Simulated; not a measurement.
# F6MnCs2Li, PBE: a self-consistent calculation at fixed positions

Program: an electronic-structure code (development build), plane waves with its own PAW datasets. The cell is a known structure type with other elements put in, at an estimated volume. It was generated, and needn't be a real material.

## Input

Lengths are in Å, energies in eV and positions fractional. Keys for the starting density, mixing and convergence are left out.

```yaml
crystal:
  lattice:
    - [0.0, 5.83505348, 0.0]
    - [5.83505348, 0.0, 0.0]
    - [2.91752674, 2.91752674, -4.27147652]
  atoms:
    - { symbol: F, position: [0.231, 0.231, 0.538], spin: 0.0 }
    - { symbol: F, position: [0.769, 0.769, 0.462], spin: 0.0 }
    - { symbol: Mn, position: [0.0, 0.0, 0.0], spin: 4.5 }
    - { symbol: Cs, position: [0.75, 0.25, 0.5], spin: 0.0 }
    - { symbol: Cs, position: [0.25, 0.75, 0.5], spin: 0.0 }
    - { symbol: F, position: [0.221, 0.221, 0.0], spin: 0.0 }
    - { symbol: F, position: [0.221, 0.779, 0.0], spin: 0.0 }
    - { symbol: F, position: [0.779, 0.779, 0.0], spin: 0.0 }
    - { symbol: F, position: [0.779, 0.221, 0.0], spin: 0.0 }
    - { symbol: Li, position: [0.5, 0.5, 0.0], spin: 0.0 }
kpoints:
  mp_grid: { grid: [4, 4, 4], shift: [0.0, 0.0, 0.0] }
magnetization:
  spin_polarized: true
scf:
  occupations: { method: gaussian, width: 0.1415 }
hamiltonian:
  pseudopotentials: { kind: paw }
  xc: pbe
basis:
  ecutwfc: 420
```

## Result

- Free energy: -20304.5215 eV per cell, -2030.4522 eV per atom (its zero depends on the PAW datasets)
- Energy extrapolated to zero smearing: -20304.5202 eV per cell
- Valence electrons: 78
- k-points at the start of the run: 36 (the crystal's symmetry wasn't imposed)
- Spin: collinear
- Total spin moment of the cell: about 4.0 μB

Electrons near each atom are the smooth valence density's integral over a sphere (radii in Å: F 0.96, Mn 1.40, Cs 1.40, Li 1.40). The spheres may overlap, only waves up to 11 Å⁻¹ are summed, and the values aren't ionic charges. The spin moments are the program's own, from other spheres that don't overlap.

| Atom | Electrons | Spin moment, μB |
|---|---|---|
| F 1 | 6.73 | 0.08 |
| F 2 | 6.73 | 0.08 |
| Mn 3 | 15.94 | 3.09 |
| Cs 4 | 6.76 | 0.00 |
| Cs 5 | 6.76 | 0.00 |
| F 6 | 6.75 | 0.04 |
| F 7 | 6.75 | 0.04 |
| F 8 | 6.75 | 0.04 |
| F 9 | 6.75 | 0.04 |
| Li 10 | 2.47 | 0.01 |

Long-wave Fourier components of the smooth valence density, as its integral over the cell times exp(-iG·r), in electrons:

| h k l | d, Å | Re | Im |
|---|---|---|---|
| 0 1 0 | 4.818 | 16.5 | 0.00 |
| 0 1 1 | 4.818 | 16.5 | 0.00 |
| 1 0 0 | 4.818 | 16.5 | 0.00 |
| 1 0 1 | 4.818 | 16.5 | 0.00 |
| 0 0 1 | 4.271 | 16.7 | 0.00 |
| 1 1 1 | 4.126 | 17.4 | 0.00 |
| 1 -1 0 | 4.126 | 17.4 | 0.00 |
| 1 1 0 | 2.968 | 7.80 | 0.00 |
| 1 1 2 | 2.968 | 7.80 | 0.00 |
| 1 -1 1 | 2.968 | 7.80 | 0.00 |
| 1 -1 -1 | 2.968 | 7.80 | 0.00 |
| 0 2 1 | 2.917 | 8.14 | 0.00 |
| 2 0 1 | 2.917 | 8.14 | 0.00 |
| 0 1 2 | 2.559 | 7.65 | 0.00 |

This state isn't known to be the ground state.
